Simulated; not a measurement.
# SbRhMn, HSE06: a self-consistent calculation at fixed positions

Program: an electronic-structure code (development build), plane waves with its own PAW datasets. The cell is strained, with displaced atoms. It was generated, and needn't be a real material.

## Input

Lengths are in Å, energies in eV and positions fractional. Keys for the starting density, mixing and convergence are left out.

```yaml
crystal:
  lattice:
    - [-0.010927, 3.174428, 3.203599]
    - [3.226983, -0.000202, 3.192875]
    - [3.159259, 3.095979, 0.067521]
  atoms:
    - { symbol: Sb, position: [0.024414, 0.009895, 0.978075] }
    - { symbol: Rh, position: [0.363976, 0.239281, 0.198086], spin: 1.0 }
    - { symbol: Mn, position: [0.599149, 0.463067, 0.512265], spin: -4.5 }
kpoints:
  mp_grid: { grid: [3, 3, 3], shift: [0, 0, 0] }
magnetization:
  spin_polarized: true
scf:
  occupations: { method: fermi_dirac, width: 0.1487 }
hamiltonian:
  pseudopotentials: { kind: paw }
  xc: hse06
basis:
  ecutwfc: 420
```

## Result

The hybrid ran on the mesh above. Its free energy and density were then corrected to a 5×5×5 mesh, by adding the change that a PBE run showed between the two meshes.

- Free energy: -16792.5568 eV per cell, -5597.5189 eV per atom (its zero depends on the PAW datasets)
- Valence electrons: 47
- k-points at the start of the run: 14
- Spin: collinear
- Total spin moment of the cell: about -4.1 μB

Electrons near each atom are the smooth valence density's integral over a sphere (radii in Å: Sb 1.40, Rh 1.40, Mn 1.40). The spheres may overlap, only waves up to 11 Å⁻¹ are summed, and the values aren't ionic charges. The spin moments are the program's own, from other spheres that don't overlap.

| Atom | Electrons | Spin moment, μB |
|---|---|---|
| Sb 1 | 13.17 | 0.08 |
| Rh 2 | 16.47 | -0.01 |
| Mn 3 | 13.99 | -4.20 |

Long-wave Fourier components of the smooth valence density, as its integral over the cell times exp(-iG·r), in electrons:

| h k l | d, Å | Re | Im |
|---|---|---|---|
| 1 0 0 | 3.694 | -7.39 | -4.27 |
| 1 1 1 | 3.677 | 3.98 | 16.2 |
| 0 1 0 | 3.676 | -0.06 | -15.7 |
| 0 0 1 | 3.573 | 2.67 | -9.30 |
| 0 1 1 | 3.197 | 9.37 | -2.03 |
| 1 1 0 | 3.163 | 9.87 | 0.81 |
| 1 0 1 | 3.134 | 6.87 | -2.71 |
| 1 2 1 | 2.270 | 22.7 | -4.94 |
| 1 -1 0 | 2.267 | 17.9 | -12.6 |
| 2 1 1 | 2.255 | 14.4 | -15.8 |
| 1 0 -1 | 2.228 | 17.3 | -12.9 |
| 1 1 2 | 2.211 | 21.3 | -3.87 |
| 0 1 -1 | 2.199 | 21.6 | -0.73 |
| 0 2 1 | 1.942 | -4.01 | 2.91 |

This state isn't known to be the ground state.
